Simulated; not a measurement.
# Y3Ga4PbRu3, r2SCAN: a self-consistent calculation at fixed positions

Program: an electronic-structure code (development build), plane waves with its own PAW datasets. The cell is a crystal's, with a point defect. It was generated, and needn't be a real material.

## Input

Lengths are in Å, energies in eV and positions fractional. Keys for the starting density, mixing and convergence are left out.

```yaml
crystal:
  lattice:
    - [-3.888404, 3.82158, 3.873986]
    - [3.876182, -3.90632, 3.946503]
    - [3.849941, 3.867856, -3.958725]
  atoms:
    - { symbol: "Y", position: [0.991794, 0.510161, 0.522468] }
    - { symbol: "Y", position: [0.468158, 0.979144, 0.484028] }
    - { symbol: "Y", position: [0.515396, 0.517896, 0.032738] }
    - { symbol: Ga, position: [0.598813, 0.571653, 0.588655] }
    - { symbol: Ga, position: [0.41793, 0.001631, 0.973112] }
    - { symbol: Ga, position: [0.98169, 0.998417, 0.414051] }
    - { symbol: Ga, position: [0.988206, 0.382861, 0.989754] }
    - { symbol: Pb, position: [0.234438, 0.231099, 0.235947] }
    - { symbol: Ru, position: [0.733835, 0.978498, 0.985287] }
    - { symbol: Ru, position: [0.968736, 0.99708, 0.753034] }
    - { symbol: Ru, position: [0.996243, 0.744475, 0.011542] }
kpoints:
  mp_grid: { grid: [4, 4, 4], shift: [0.0, 0.5, 0.0] }
magnetization:
  spin_polarized: false
scf:
  occupations: { method: fermi_dirac }
  lower_state_search: "off"
hamiltonian:
  pseudopotentials: { kind: paw }
  xc: r2scan
basis:
  ecutwfc: 500
```

## Result

- Free energy: -56335.2761 eV per cell, -5121.3887 eV per atom (its zero depends on the PAW datasets)
- Energy extrapolated to zero smearing: -56335.1861 eV per cell
- Valence electrons: 147
- k-points at the start of the run: 32
- Spin: not polarised

Electrons near each atom are the smooth valence density's integral over a sphere (radii in Å: Y 1.40, Ga 1.40, Pb 1.40, Ru 1.40). The spheres may overlap, only waves up to 11 Å⁻¹ are summed, and the values aren't ionic charges.

| Atom | Electrons |
|---|---|
| Y 1 | 8.74 |
| Y 2 | 8.75 |
| Y 3 | 8.75 |
| Ga 4 | 12.36 |
| Ga 5 | 12.46 |
| Ga 6 | 12.28 |
| Ga 7 | 12.35 |
| Pb 8 | 12.57 |
| Ru 9 | 15.44 |
| Ru 10 | 15.35 |
| Ru 11 | 15.23 |

Long-wave Fourier components of the smooth valence density, as its integral over the cell times exp(-iG·r), in electrons:

| h k l | d, Å | Re | Im |
|---|---|---|---|
| 0 1 -1 | 5.543 | 19.5 | -1.67 |
| 1 0 -1 | 5.505 | 21.2 | 0.25 |
| 0 1 0 | 5.487 | 23.9 | 4.50 |
| 1 -1 0 | 5.477 | 20.5 | 1.30 |
| 1 0 0 | 5.423 | 22.1 | 8.17 |
| 0 0 1 | 5.422 | 23.3 | 4.18 |
| 1 1 -1 | 3.909 | -15.4 | 3.81 |
| 1 -1 -1 | 3.863 | -11.3 | 4.35 |
| 1 -1 1 | 3.844 | -15.7 | 1.87 |
| 0 2 -1 | 3.202 | -10.3 | -3.65 |
| 1 1 -2 | 3.198 | -11.9 | 2.21 |
| 1 -2 1 | 3.182 | -11.9 | -1.77 |
| 1 -2 0 | 3.176 | -9.20 | 5.08 |
| 0 1 -2 | 3.164 | -8.49 | -8.81 |

This state isn't known to be the ground state.
